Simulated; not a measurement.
# Sn2Er2Hg2, r2SCAN: a self-consistent calculation at fixed positions

Program: an electronic-structure code (development build), plane waves with its own PAW datasets. The cell is a known structure type with other elements put in, at an estimated volume. It was generated, and needn't be a real material.

## Input

Lengths are in Å, energies in eV and positions fractional. Keys for the starting density, mixing and convergence are left out.

```yaml
crystal:
  lattice:
    - [3.43186012, 6.86372024, 3.43186012]
    - [3.43186012, 0.0, 3.43186012]
    - [-3.43186012, 0.0, 3.43186012]
  atoms:
    - { symbol: Sn, position: [0.0, 0.0, 0.0] }
    - { symbol: Sn, position: [0.5, 0.0, 0.5] }
    - { symbol: Er, position: [0.0, 0.5, 0.5], spin: 3.0 }
    - { symbol: Er, position: [0.5, 0.5, 0.0], spin: -3.0 }
    - { symbol: Hg, position: [0.25, 0.25, 0.0] }
    - { symbol: Hg, position: [0.75, 0.25, 0.5] }
kpoints:
  mp_grid: { grid: [3, 5, 4], shift: [0.5, 0.0, 0.0] }
magnetization:
  spin_polarized: true
scf:
  occupations: { method: fermi_dirac }
hamiltonian:
  pseudopotentials: { kind: paw }
  xc: r2scan
basis:
  ecutwfc: 500
```

## Result

- Free energy: -63934.9551 eV per cell, -10655.8258 eV per atom (its zero depends on the PAW datasets)
- Energy extrapolated to zero smearing: -63934.8448 eV per cell
- Valence electrons: 112
- k-points at the start of the run: 31 (the crystal's symmetry wasn't imposed)
- Spin: collinear
- Total spin moment of the cell: about 0.0 μB

Electrons near each atom are the smooth valence density's integral over a sphere (radii in Å: Sn 1.40, Er 1.40, Hg 1.40). The spheres may overlap, only waves up to 11 Å⁻¹ are summed, and the values aren't ionic charges. The spin moments are the program's own, from other spheres that don't overlap.

| Atom | Electrons | Spin moment, μB |
|---|---|---|
| Sn 1 | 12.27 | 0.00 |
| Sn 2 | 12.27 | 0.00 |
| Er 3 | 19.84 | 2.68 |
| Er 4 | 19.84 | -2.68 |
| Hg 5 | 18.82 | 0.00 |
| Hg 6 | 18.82 | 0.00 |

Long-wave Fourier components of the smooth valence density, as the integral over the cell of the density times exp(-iG·r), in electrons:

| h k l | d, Å | Re | Im |
|---|---|---|---|
| 0 1 0 | 3.963 | -13.5 | -30.2 |
| 1 0 1 | 3.963 | -13.5 | -30.1 |
| 1 0 -1 | 3.963 | -13.5 | -30.1 |
| 2 1 0 | 3.963 | -13.5 | 30.2 |
| 1 1 1 | 3.432 | 21.6 | 0.00 |
| 1 1 -1 | 3.432 | 21.6 | 0.00 |
| 2 0 0 | 3.432 | 21.6 | 0.00 |
| 0 0 2 | 2.427 | 58.0 | 0.00 |
| 1 -1 1 | 2.427 | 58.1 | 0.00 |
| 1 -1 -1 | 2.427 | 58.1 | 0.00 |
| 2 2 0 | 2.427 | 58.0 | 0.00 |
| 3 1 1 | 2.427 | 58.0 | 0.00 |
| 3 1 -1 | 2.427 | 58.0 | 0.00 |
| 0 1 -2 | 2.070 | -10.4 | -16.1 |

This state isn't known to be the ground state. An open f shell has many self-consistent states, and a run often ends in a higher one.
